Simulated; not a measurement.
# Hg2Ba2Se6, r2SCAN: a self-consistent calculation at fixed positions

Program: an electronic-structure code (development build), plane waves with its own PAW datasets. The cell is a known structure type with other elements put in, then strained and with its atoms displaced. It was generated, and needn't be a real material.

## Input

Lengths are in Å, energies in eV and positions fractional. Keys for the starting density, mixing and convergence are left out.

```yaml
crystal:
  lattice:
    - [3.604322, 6.390943, 0.135937]
    - [-3.694046, 6.442745, 0.124631]
    - [0.00947, 0.126002, 6.271916]
  atoms:
    - { symbol: Hg, position: [0.014279, 0.970717, 0.028851] }
    - { symbol: Hg, position: [0.998758, 0.980915, 0.489841] }
    - { symbol: Ba, position: [0.296674, 0.379474, 0.747196] }
    - { symbol: Ba, position: [0.636937, 0.679935, 0.227899] }
    - { symbol: Se, position: [0.175175, 0.153905, 0.270444] }
    - { symbol: Se, position: [0.829588, 0.368945, 0.804739] }
    - { symbol: Se, position: [0.665042, 0.159489, 0.245269] }
    - { symbol: Se, position: [0.874176, 0.815706, 0.707683] }
    - { symbol: Se, position: [0.174698, 0.642221, 0.228567] }
    - { symbol: Se, position: [0.370366, 0.828894, 0.738589] }
kpoints:
  mp_grid: { grid: [3, 3, 3], shift: [0.5, 0.5, 0.5] }
magnetization:
  spin_polarized: false
scf:
  occupations: { method: fermi_dirac }
  lower_state_search: "off"
hamiltonian:
  pseudopotentials: { kind: paw }
  xc: r2scan
basis:
  ecutwfc: 500
```

## Result

- Free energy: -72459.3847 eV per cell, -7245.9385 eV per atom (its zero depends on the PAW datasets)
- Energy extrapolated to zero smearing: -72459.2566 eV per cell
- Valence electrons: 156
- k-points at the start of the run: 14
- Spin: not polarised

Electrons near each atom are the smooth valence density's integral over a sphere (radii in Å: Hg 1.40, Ba 1.40, Se 1.40). The spheres may overlap, only waves up to 11 Å⁻¹ are summed, and the values aren't ionic charges.

| Atom | Electrons |
|---|---|
| Hg 1 | 18.71 |
| Hg 2 | 18.84 |
| Ba 3 | 7.28 |
| Ba 4 | 7.28 |
| Se 5 | 14.96 |
| Se 6 | 14.84 |
| Se 7 | 14.98 |
| Se 8 | 15.21 |
| Se 9 | 15.11 |
| Se 10 | 14.86 |

Long-wave Fourier components of the smooth valence density, as its integral over the cell times exp(-iG·r), in electrons:

| h k l | d, Å | Re | Im |
|---|---|---|---|
| 1 1 0 | 6.412 | 38.3 | 3.12 |
| 0 1 0 | 6.382 | 36.3 | 9.58 |
| 1 0 0 | 6.304 | 41.4 | -3.79 |
| 0 0 1 | 6.268 | 1.22 | -5.37 |
| 1 1 1 | 4.576 | 18.6 | -10.4 |
| 0 1 1 | 4.511 | -23.8 | -12.2 |
| 1 0 1 | 4.497 | -13.5 | 0.56 |
| 0 1 -1 | 4.434 | 8.80 | 5.85 |
| 1 0 -1 | 4.395 | 12.4 | 2.64 |
| 1 1 -1 | 4.394 | -11.2 | 1.30 |
| 1 2 0 | 3.712 | 13.3 | 6.12 |
| 2 1 0 | 3.666 | 14.8 | 12.2 |
| 1 -1 0 | 3.649 | 11.7 | -4.83 |
| 1 2 1 | 3.241 | -4.34 | -0.21 |

This state isn't known to be the ground state.
